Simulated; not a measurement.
# NiBr2, B3LYP5: a self-consistent calculation at fixed positions

Program: an electronic-structure code (development build), plane waves with its own PAW datasets. The cell is strained, with displaced atoms. It was generated, and needn't be a real material.

## Input

Lengths are in Å, energies in eV and positions fractional. Keys for the starting density, mixing and convergence are left out.

```yaml
crystal:
  lattice:
    - [3.763583, 0.009105, 0.033189]
    - [-1.873906, 3.210211, 0.008942]
    - [-1.824667, 1.115453, 6.219639]
  atoms:
    - { symbol: Ni, position: [0.999604, 0.042594, 0.967595], spin: 2.0 }
    - { symbol: Br, position: [0.234836, 0.679228, 0.776389], spin: 0.0 }
    - { symbol: Br, position: [0.715292, 0.287796, 0.247798], spin: 0.0 }
kpoints:
  mp_grid: { grid: [6, 6, 3], shift: [0, 0, 0] }
magnetization:
  spin_polarized: true
scf:
  occupations: { method: fermi_dirac }
hamiltonian:
  pseudopotentials: { kind: paw }
  xc: b3lyp5
basis:
  ecutwfc: 420
```

## Result

- Free energy: -11424.6999 eV per cell, -3808.2333 eV per atom (its zero depends on the PAW datasets)
- Energy extrapolated to zero smearing: -11424.6999 eV per cell
- Valence electrons: 32
- k-points at the start of the run: 56
- Spin: collinear
- Total spin moment of the cell: about 2.0 μB

Electrons near each atom are the smooth valence density's integral over a sphere (radii in Å: Ni 1.38, Br 1.40). The spheres may overlap, only waves up to 11 Å⁻¹ are summed, and the values aren't ionic charges. The spin moments are the program's own, from other spheres that don't overlap.

| Atom | Electrons | Spin moment, μB |
|---|---|---|
| Ni 1 | 17.26 | 1.55 |
| Br 2 | 6.29 | 0.12 |
| Br 3 | 6.06 | 0.19 |

Long-wave Fourier components of the smooth valence density, as the integral over the cell of the density times exp(-iG·r), in electrons:

| h k l | d, Å | Re | Im |
|---|---|---|---|
| 0 0 1 | 6.226 | 17.2 | 3.17 |
| 1 0 0 | 3.219 | 13.5 | -0.04 |
| 1 -1 -1 | 3.189 | 15.7 | 1.18 |
| 0 1 0 | 3.160 | 11.2 | -3.86 |
| 0 0 2 | 3.113 | 6.64 | 6.35 |
| 1 -1 0 | 3.069 | 7.64 | 3.36 |
| 0 1 1 | 3.054 | 7.78 | -1.06 |
| 1 0 -1 | 3.051 | 7.52 | -4.12 |
| 1 0 1 | 2.699 | 17.0 | 3.00 |
| 1 -1 -2 | 2.654 | 16.8 | -0.91 |
| 0 1 -1 | 2.629 | 15.0 | -5.06 |
| 1 -1 1 | 2.457 | 8.99 | 5.57 |
| 0 1 2 | 2.456 | 12.5 | 1.65 |
| 1 0 -2 | 2.426 | 10.6 | -4.91 |

This state isn't known to be the ground state.
